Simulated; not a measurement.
# PdCoH2, PBE: a self-consistent calculation at fixed positions

Program: an electronic-structure code (development build), plane waves with its own PAW datasets. The cell is a known structure type with other elements put in, at an estimated volume. It was generated, and needn't be a real material.

## Input

Lengths are in Å, energies in eV and positions fractional. Keys for the starting density, mixing and convergence are left out.

```yaml
crystal:
  lattice:
    - [1.400353, 2.425481, 0.0]
    - [-1.400353, 2.425481, 0.0]
    - [0.0, -1.616987, 5.867209]
  atoms:
    - { symbol: Pd, position: [0.0, 0.0, 0.0] }
    - { symbol: Co, position: [0.5, 0.5, 0.5] }
    - { symbol: H, position: [0.11215, 0.11215, 0.33645] }
    - { symbol: H, position: [0.88785, 0.88785, 0.66355] }
kpoints:
  mp_grid: { grid: [7, 7, 3], shift: [0.0, 0.0, 0.5] }
magnetization:
  spin_polarized: false
scf:
  occupations: { method: fermi_dirac, width: 0.0176 }
  lower_state_search: "off"
hamiltonian:
  pseudopotentials: { kind: paw }
  xc: pbe
basis:
  ecutwfc: 420
```

## Result

- Free energy: -12129.6972 eV per cell, -3032.4243 eV per atom (its zero depends on the PAW datasets)
- Energy extrapolated to zero smearing: -12129.6928 eV per cell
- Valence electrons: 37
- k-points at the start of the run: 44
- Spin: not polarised

Electrons near each atom are the smooth valence density's integral over a sphere (radii in Å: Pd 1.40, Co 1.39, H 0.66). The spheres may overlap, only waves up to 11 Å⁻¹ are summed, and the values aren't ionic charges.

| Atom | Electrons |
|---|---|
| Pd 1 | 17.14 |
| Co 2 | 16.47 |
| H 3 | 0.63 |
| H 4 | 0.63 |

Long-wave Fourier components of the smooth valence density, as its integral over the cell times exp(-iG·r), in electrons:

| h k l | d, Å | Re | Im |
|---|---|---|---|
| 0 0 1 | 5.867 | -0.53 | 0.00 |
| 0 0 2 | 2.934 | 23.2 | 0.00 |
| 1 0 0 | 2.403 | -0.82 | 0.00 |
| 0 1 0 | 2.403 | -0.82 | 0.00 |
| 1 1 -1 | 2.403 | -0.82 | 0.00 |
| 1 0 -1 | 2.338 | 20.1 | 0.00 |
| 1 1 0 | 2.338 | 20.1 | 0.00 |
| 0 1 -1 | 2.338 | 20.1 | 0.00 |
| 1 0 1 | 2.124 | 17.3 | 0.00 |
| 1 1 -2 | 2.124 | 17.3 | 0.00 |
| 0 1 1 | 2.124 | 17.3 | 0.00 |
| 1 0 -2 | 1.997 | -2.87 | 0.00 |
| 1 1 1 | 1.997 | -2.87 | 0.00 |
| 0 1 -2 | 1.997 | -2.87 | 0.00 |

This state isn't known to be the ground state.
